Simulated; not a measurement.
# Cs4Pd2C4, r2SCAN: a self-consistent calculation at fixed positions

Program: an electronic-structure code (development build), plane waves with its own PAW datasets. The cell is disordered. It was generated, and needn't be a real material.

## Input

Lengths are in Å, energies in eV and positions fractional. Keys for the starting density, mixing and convergence are left out.

```yaml
crystal:
  lattice:
    - [6.109125, 0.406635, 1.566207]
    - [-0.575034, 5.823075, 0.947132]
    - [-1.017843, -1.285619, 7.984302]
  atoms:
    - { symbol: Cs, position: [0.185647, 0.701597, 0.551407] }
    - { symbol: Cs, position: [0.07468, 0.668866, 0.037344] }
    - { symbol: Cs, position: [0.663503, 0.384374, 0.728786] }
    - { symbol: Cs, position: [0.396859, 0.205195, 0.258993] }
    - { symbol: Pd, position: [0.860979, 0.062463, 0.387628] }
    - { symbol: Pd, position: [0.551741, 0.897937, 0.927978] }
    - { symbol: C, position: [0.908275, 0.178817, 0.09019] }
    - { symbol: C, position: [0.578416, 0.914499, 0.638765] }
    - { symbol: C, position: [0.526934, 0.683986, 0.269252] }
    - { symbol: C, position: [0.222059, 0.212846, 0.78562] }
kpoints:
  mp_grid: { grid: [3, 3, 3], shift: [0.0, 0.5, 0.5] }
magnetization:
  spin_polarized: false
scf:
  occupations: { method: fermi_dirac, width: 0.1057 }
  lower_state_search: "off"
hamiltonian:
  pseudopotentials: { kind: paw }
  xc: r2scan
basis:
  ecutwfc: 500
```

## Result

- Free energy: -37699.3213 eV per cell, -3769.9321 eV per atom (its zero depends on the PAW datasets)
- Energy extrapolated to zero smearing: -37699.0822 eV per cell
- Valence electrons: 88
- k-points at the start of the run: 14
- Spin: not polarised

Electrons near each atom are the smooth valence density's integral over a sphere (radii in Å: Cs 1.40, Pd 1.40, C 1.06). The spheres may overlap, only waves up to 11 Å⁻¹ are summed, and the values aren't ionic charges.

| Atom | Electrons |
|---|---|
| Cs 1 | 6.70 |
| Cs 2 | 6.69 |
| Cs 3 | 6.70 |
| Cs 4 | 6.70 |
| Pd 5 | 16.99 |
| Pd 6 | 16.99 |
| C 7 | 3.03 |
| C 8 | 3.11 |
| C 9 | 3.06 |
| C 10 | 3.01 |

Long-wave Fourier components of the smooth valence density, as its integral over the cell times exp(-iG·r), in electrons:

| h k l | d, Å | Re | Im |
|---|---|---|---|
| 0 0 1 | 8.099 | 2.27 | -2.22 |
| 1 0 0 | 6.280 | -8.26 | 10.9 |
| 0 1 0 | 5.927 | 23.5 | 3.16 |
| 1 0 1 | 5.255 | -10.6 | -14.4 |
| 0 1 1 | 4.812 | -7.29 | 2.44 |
| 0 1 -1 | 4.754 | 6.00 | 14.1 |
| 1 0 -1 | 4.714 | -13.9 | 8.44 |
| 1 1 0 | 4.327 | 1.01 | 5.93 |
| 1 -1 0 | 4.294 | -9.26 | 20.8 |
| 0 0 2 | 4.050 | 4.81 | 15.7 |
| 1 1 1 | 3.961 | -14.0 | -19.7 |
| 1 -1 1 | 3.904 | -3.06 | -9.34 |
| 1 -1 -1 | 3.693 | -13.6 | 8.05 |
| 1 1 -1 | 3.686 | -28.3 | 3.41 |

This state isn't known to be the ground state.
